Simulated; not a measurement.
# As8Tl8, PBE: a self-consistent calculation at fixed positions

Program: an electronic-structure code (development build), plane waves with its own PAW datasets. The cell is a known structure type with other elements put in, then strained and with its atoms displaced. It was generated, and needn't be a real material.

## Input

Lengths are in Å, energies in eV and positions fractional. Keys for the starting density, mixing and convergence are left out.

```yaml
crystal:
  lattice:
    - [6.345947, 0.178482, 0.150208]
    - [0.229457, 7.802879, 0.061315]
    - [0.200603, 0.063695, 8.217017]
  atoms:
    - { symbol: As, position: [0.106871, 0.084509, 0.084802] }
    - { symbol: As, position: [0.348881, 0.876804, 0.577042] }
    - { symbol: As, position: [0.661301, 0.382085, 0.910937] }
    - { symbol: As, position: [0.871522, 0.591376, 0.386597] }
    - { symbol: As, position: [0.922817, 0.952892, 0.92946] }
    - { symbol: As, position: [0.614487, 0.094645, 0.40558] }
    - { symbol: As, position: [0.359752, 0.575447, 0.11404] }
    - { symbol: As, position: [0.081812, 0.395938, 0.611453] }
    - { symbol: Tl, position: [0.581272, 0.59305, 0.663413] }
    - { symbol: Tl, position: [0.943369, 0.402722, 0.100179] }
    - { symbol: Tl, position: [0.031127, 0.851106, 0.372214] }
    - { symbol: Tl, position: [0.440356, 0.0908, 0.836393] }
    - { symbol: Tl, position: [0.429979, 0.357922, 0.394122] }
    - { symbol: Tl, position: [0.026193, 0.589873, 0.89541] }
    - { symbol: Tl, position: [0.954231, 0.096992, 0.65019] }
    - { symbol: Tl, position: [0.511747, 0.870962, 0.145311] }
kpoints:
  mp_grid: { grid: [3, 3, 3], shift: [0.0, 0.5, 0.5] }
magnetization:
  spin_polarized: false
scf:
  occupations: { method: fermi_dirac }
  lower_state_search: "off"
hamiltonian:
  pseudopotentials: { kind: paw }
  xc: pbe
basis:
  ecutwfc: 420
```

## Result

- Free energy: -130391.9573 eV per cell, -8149.4973 eV per atom (its zero depends on the PAW datasets)
- Energy extrapolated to zero smearing: -130391.8618 eV per cell
- Valence electrons: 224
- k-points at the start of the run: 14
- Spin: not polarised

Electrons near each atom are the smooth valence density's integral over a sphere (radii in Å: As 1.40, Tl 1.40). The spheres may overlap, only waves up to 11 Å⁻¹ are summed, and the values aren't ionic charges.

| Atom | Electrons |
|---|---|
| As 1 | 14.36 |
| As 2 | 13.93 |
| As 3 | 14.08 |
| As 4 | 14.13 |
| As 5 | 14.38 |
| As 6 | 14.09 |
| As 7 | 13.92 |
| As 8 | 14.00 |
| Tl 9 | 11.34 |
| Tl 10 | 11.77 |
| Tl 11 | 11.50 |
| Tl 12 | 11.30 |
| Tl 13 | 11.46 |
| Tl 14 | 11.63 |
| Tl 15 | 11.45 |
| Tl 16 | 11.33 |

Long-wave Fourier components of the smooth valence density, as its integral over the cell times exp(-iG·r), in electrons:

| h k l | d, Å | Re | Im |
|---|---|---|---|
| 0 0 1 | 8.209 | 3.49 | 0.54 |
| 0 1 0 | 7.793 | -0.68 | -3.26 |
| 1 0 0 | 6.332 | 11.6 | 0.45 |
| 0 1 1 | 5.691 | 8.36 | -2.66 |
| 0 1 -1 | 5.614 | -11.5 | -5.66 |
| 1 0 1 | 5.133 | 7.10 | 5.02 |
| 1 1 0 | 5.058 | 4.75 | -8.23 |
| 1 0 -1 | 4.903 | 12.8 | -3.14 |
| 1 -1 0 | 4.783 | -8.55 | -7.37 |
| 1 1 1 | 4.399 | 27.9 | -2.58 |
| 1 1 -1 | 4.219 | 4.77 | -10.2 |
| 1 -1 1 | 4.183 | 9.05 | 4.71 |
| 0 0 2 | 4.105 | 28.4 | -0.35 |
| 1 -1 -1 | 4.084 | 9.42 | 3.95 |

This state isn't known to be the ground state.
